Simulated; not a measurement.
# MoCl6Rb2, RPBE: a self-consistent calculation at fixed positions

Program: an electronic-structure code (development build), plane waves with its own PAW datasets. The cell is a known structure type with other elements put in, at an estimated volume. It was generated, and needn't be a real material.

## Input

Lengths are in Å, energies in eV and positions fractional. Keys for the starting density, mixing and convergence are left out.

```yaml
crystal:
  lattice:
    - [0.0, 5.036843, 5.036843]
    - [5.036843, 0.0, 5.036843]
    - [5.036843, 5.036843, 0.0]
  atoms:
    - { symbol: Mo, position: [0.0, 0.0, 0.0] }
    - { symbol: Cl, position: [0.765, 0.235, 0.235] }
    - { symbol: Cl, position: [0.235, 0.765, 0.235] }
    - { symbol: Cl, position: [0.235, 0.765, 0.765] }
    - { symbol: Cl, position: [0.765, 0.235, 0.765] }
    - { symbol: Cl, position: [0.235, 0.235, 0.765] }
    - { symbol: Cl, position: [0.765, 0.765, 0.235] }
    - { symbol: Rb, position: [0.25, 0.25, 0.25] }
    - { symbol: Rb, position: [0.75, 0.75, 0.75] }
kpoints:
  mp_grid: { grid: [3, 3, 3], shift: [0.0, 0.0, 0.0] }
magnetization:
  spin_polarized: false
scf:
  occupations: { method: fermi_dirac }
  lower_state_search: "off"
hamiltonian:
  pseudopotentials: { kind: paw }
  xc: rpbe
basis:
  ecutwfc: 420
```

## Result

- Free energy: -18023.1955 eV per cell, -2002.5773 eV per atom (its zero depends on the PAW datasets)
- Energy extrapolated to zero smearing: -18023.0361 eV per cell
- Valence electrons: 74
- k-points at the start of the run: 4
- Spin: not polarised

Electrons near each atom are the smooth valence density's integral over a sphere (radii in Å: Mo 1.40, Cl 1.28, Rb 1.40). The spheres may overlap, only waves up to 11 Å⁻¹ are summed, and the values aren't ionic charges.

| Atom | Electrons |
|---|---|
| Mo 1 | 12.66 |
| Cl 2 | 6.27 |
| Cl 3 | 6.27 |
| Cl 4 | 6.27 |
| Cl 5 | 6.27 |
| Cl 6 | 6.27 |
| Cl 7 | 6.27 |
| Rb 8 | 7.45 |
| Rb 9 | 7.45 |

Long-wave Fourier components of the smooth valence density, as its integral over the cell times exp(-iG·r), in electrons:

| h k l | d, Å | Re | Im |
|---|---|---|---|
| 0 0 1 | 5.816 | 14.9 | 0.00 |
| 0 1 0 | 5.816 | 14.9 | 0.00 |
| 1 0 0 | 5.816 | 14.9 | 0.00 |
| 1 1 1 | 5.816 | 14.9 | 0.00 |
| 0 1 1 | 5.037 | 9.18 | 0.00 |
| 1 0 1 | 5.037 | 9.18 | 0.00 |
| 1 1 0 | 5.037 | 9.18 | 0.00 |
| 0 1 -1 | 3.562 | 10.5 | 0.00 |
| 1 0 -1 | 3.562 | 10.5 | 0.00 |
| 1 1 2 | 3.562 | 10.5 | 0.00 |
| 1 2 1 | 3.562 | 10.5 | 0.00 |
| 1 -1 0 | 3.562 | 10.5 | 0.00 |
| 2 1 1 | 3.562 | 10.5 | 0.00 |
| 1 2 2 | 3.037 | 7.01 | 0.00 |

This state isn't known to be the ground state.
